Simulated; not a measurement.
# CoSe4SnCu2, r2SCAN: a self-consistent calculation at fixed positions

Program: an electronic-structure code (development build), plane waves with its own PAW datasets. The cell is strained, with displaced atoms. It was generated, and needn't be a real material.

## Input

Lengths are in Å, energies in eV and positions fractional. Keys for the starting density, mixing and convergence are left out.

```yaml
crystal:
  lattice:
    - [-0.020993, 5.779067, -0.06087]
    - [5.660548, -0.020993, 0.030795]
    - [2.789038, 2.939797, -5.480588]
  atoms:
    - { symbol: Co, position: [0.994125, 0.977434, 0.980577] }
    - { symbol: Se, position: [0.401317, 0.324177, 0.737567] }
    - { symbol: Se, position: [0.61013, 0.114035, 0.285025] }
    - { symbol: Se, position: [0.898986, 0.845843, 0.749731] }
    - { symbol: Se, position: [0.147874, 0.626004, 0.207592] }
    - { symbol: Sn, position: [0.485153, 0.508443, 0.025365] }
    - { symbol: Cu, position: [0.745609, 0.222941, 0.532409] }
    - { symbol: Cu, position: [0.268675, 0.761334, 0.504251] }
kpoints:
  mp_grid: { grid: [4, 4, 4], shift: [0.5, 0.5, 0.0] }
magnetization:
  spin_polarized: false
scf:
  occupations: { method: fermi_dirac }
  lower_state_search: "off"
hamiltonian:
  pseudopotentials: { kind: paw }
  xc: r2scan
basis:
  ecutwfc: 500
```

## Result

- Free energy: -46343.5588 eV per cell, -5792.9449 eV per atom (its zero depends on the PAW datasets)
- Energy extrapolated to zero smearing: -46343.4461 eV per cell
- Valence electrons: 133
- k-points at the start of the run: 32
- Spin: not polarised

Electrons near each atom are the smooth valence density's integral over a sphere (radii in Å: Co 1.39, Se 1.40, Sn 1.40, Cu 1.40). The spheres may overlap, only waves up to 11 Å⁻¹ are summed, and the values aren't ionic charges.

| Atom | Electrons |
|---|---|
| Co 1 | 16.49 |
| Se 2 | 15.24 |
| Se 3 | 15.17 |
| Se 4 | 15.35 |
| Se 5 | 15.50 |
| Sn 6 | 12.69 |
| Cu 7 | 18.78 |
| Cu 8 | 18.61 |

Long-wave Fourier components of the smooth valence density, as the integral over the cell of the density times exp(-iG·r), in electrons:

| h k l | d, Å | Re | Im |
|---|---|---|---|
| 0 0 1 | 5.464 | -8.30 | 4.85 |
| 1 0 1 | 5.154 | 6.39 | 1.30 |
| 1 0 0 | 5.063 | -0.96 | -2.48 |
| 0 1 0 | 5.049 | 10.3 | 2.69 |
| 0 1 1 | 5.004 | -0.14 | 12.6 |
| 1 -1 0 | 4.058 | -10.4 | -5.72 |
| 1 1 1 | 4.029 | -8.43 | 3.99 |
| 1 -1 1 | 3.294 | 60.3 | 38.2 |
| 1 1 2 | 3.254 | 54.6 | -47.7 |
| 1 1 0 | 3.232 | 48.7 | 48.0 |
| 1 -1 -1 | 3.223 | 39.2 | -41.6 |
| 1 0 2 | 3.112 | 0.58 | -0.01 |
| 0 1 -1 | 3.079 | -6.25 | 2.09 |
| 1 0 -1 | 3.052 | 15.6 | -8.07 |

This state isn't known to be the ground state. Spin polarisation was switched off, and a magnetic state may lie much lower.
